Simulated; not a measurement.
# LaTe, PBEsol: a self-consistent calculation at fixed positions

Program: an electronic-structure code (development build), plane waves with its own PAW datasets. The cell is a known structure type with other elements put in, at an estimated volume. It was generated, and needn't be a real material.

## Input

Lengths are in Å, energies in eV and positions fractional. Keys for the starting density, mixing and convergence are left out.

```yaml
crystal:
  lattice:
    - [0.0, 3.15073, 3.15073]
    - [3.15073, 0.0, 3.15073]
    - [3.15073, 3.15073, 0.0]
  atoms:
    - { symbol: La, position: [0.0, 0.0, 0.0] }
    - { symbol: Te, position: [0.5, 0.5, 0.5] }
kpoints:
  mp_grid: { grid: [5, 5, 5], shift: [0.0, 0.0, 0.0] }
magnetization:
  spin_polarized: false
scf:
  occupations: { method: fermi_dirac }
  lower_state_search: "off"
hamiltonian:
  pseudopotentials: { kind: paw }
  xc: pbesol
basis:
  ecutwfc: 420
```

## Result

- Free energy: -13066.0081 eV per cell, -6533.0041 eV per atom (its zero depends on the PAW datasets)
- Energy extrapolated to zero smearing: -13065.9867 eV per cell
- Valence electrons: 27
- k-points at the start of the run: 10
- Spin: not polarised

Electrons near each atom are the smooth valence density's integral over a sphere (radii in Å: La 1.40, Te 1.40). The spheres may overlap, only waves up to 11 Å⁻¹ are summed, and the values aren't ionic charges.

| Atom | Electrons |
|---|---|
| La 1 | 8.26 |
| Te 2 | 14.31 |

Long-wave Fourier components of the smooth valence density, as its integral over the cell times exp(-iG·r), in electrons:

| h k l | d, Å | Re | Im |
|---|---|---|---|
| 0 0 1 | 3.638 | -5.63 | 0.00 |
| 0 1 0 | 3.638 | -5.63 | 0.00 |
| 1 0 0 | 3.638 | -5.63 | 0.00 |
| 1 1 1 | 3.638 | -5.63 | 0.00 |
| 0 1 1 | 3.151 | 14.1 | 0.00 |
| 1 0 1 | 3.151 | 14.1 | 0.00 |
| 1 1 0 | 3.151 | 14.1 | 0.00 |
| 0 1 -1 | 2.228 | 8.92 | 0.00 |
| 1 0 -1 | 2.228 | 8.92 | 0.00 |
| 1 1 2 | 2.228 | 8.92 | 0.00 |
| 1 2 1 | 2.228 | 8.92 | 0.00 |
| 1 -1 0 | 2.228 | 8.92 | 0.00 |
| 2 1 1 | 2.228 | 8.92 | 0.00 |
| 1 1 -1 | 1.900 | -4.36 | 0.00 |

This state isn't known to be the ground state.
